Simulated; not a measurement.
# SnTl2As2S6, PBE: a self-consistent calculation at fixed positions

Program: an electronic-structure code (development build), plane waves with its own PAW datasets. The cell matches entry 9012866 of the Crystallography Open Database, at 1.019 times its volume per atom.

## Input

Lengths are in Å, energies in eV and positions fractional. Keys for the starting density, mixing and convergence are left out.

```yaml
crystal:
  lattice:
    - [6.721631, 0.0, 0.0]
    - [-3.360816, 5.821104, 0.0]
    - [0.0, 0.0, 7.208648]
  atoms:
    - { symbol: Sn, position: [0.0, 0.0, 0.0] }
    - { symbol: Tl, position: [0.33333, 0.66667, 0.3823] }
    - { symbol: Tl, position: [0.66667, 0.33333, 0.6177] }
    - { symbol: As, position: [0.33333, 0.66667, 0.9266] }
    - { symbol: As, position: [0.66667, 0.33333, 0.0734] }
    - { symbol: S, position: [0.2051, 0.3346, 0.7684] }
    - { symbol: S, position: [0.6654, 0.8705, 0.7684] }
    - { symbol: S, position: [0.1295, 0.7949, 0.7684] }
    - { symbol: S, position: [0.7949, 0.6654, 0.2316] }
    - { symbol: S, position: [0.3346, 0.1295, 0.2316] }
    - { symbol: S, position: [0.8705, 0.2051, 0.2316] }
kpoints:
  mp_grid: { grid: [3, 3, 3], shift: [0.0, 0.0, 0.0] }
magnetization:
  spin_polarized: false
scf:
  occupations: { method: fermi_dirac }
  lower_state_search: "off"
hamiltonian:
  pseudopotentials: { kind: paw }
  xc: pbe
basis:
  ecutwfc: 420
```

## Result

- Free energy: -44040.5095 eV per cell, -4003.6827 eV per atom (its zero depends on the PAW datasets)
- Energy extrapolated to zero smearing: -44040.5082 eV per cell
- Valence electrons: 106
- k-points at the start of the run: 8
- Spin: not polarised

Electrons near each atom are the smooth valence density's integral over a sphere (radii in Å: Sn 1.40, Tl 1.40, As 1.40, S 1.32). The spheres may overlap, only waves up to 11 Å⁻¹ are summed, and the values aren't ionic charges.

| Atom | Electrons |
|---|---|
| Sn 1 | 12.22 |
| Tl 2 | 11.12 |
| Tl 3 | 11.12 |
| As 4 | 14.17 |
| As 5 | 14.17 |
| S 6 | 5.32 |
| S 7 | 5.32 |
| S 8 | 5.32 |
| S 9 | 5.32 |
| S 10 | 5.32 |
| S 11 | 5.32 |

Long-wave Fourier components of the smooth valence density, as its integral over the cell times exp(-iG·r), in electrons:

| h k l | d, Å | Re | Im |
|---|---|---|---|
| 0 0 1 | 7.209 | 23.7 | 0.00 |
| 0 1 0 | 5.821 | -7.70 | 0.00 |
| 1 0 0 | 5.821 | -7.70 | 0.00 |
| 1 -1 0 | 5.821 | -7.70 | 0.00 |
| 0 1 1 | 4.529 | 2.02 | 0.00 |
| 0 1 -1 | 4.529 | 12.2 | 0.00 |
| 1 0 1 | 4.529 | 12.2 | 0.00 |
| 1 0 -1 | 4.529 | 2.02 | 0.00 |
| 1 -1 1 | 4.529 | 2.02 | 0.00 |
| 1 -1 -1 | 4.529 | 12.2 | 0.00 |
| 0 0 2 | 3.604 | 4.20 | 0.00 |
| 1 1 0 | 3.361 | 38.7 | 0.00 |
| 1 -2 0 | 3.361 | 38.7 | 0.00 |
| 2 -1 0 | 3.361 | 38.7 | 0.00 |

This state isn't known to be the ground state.
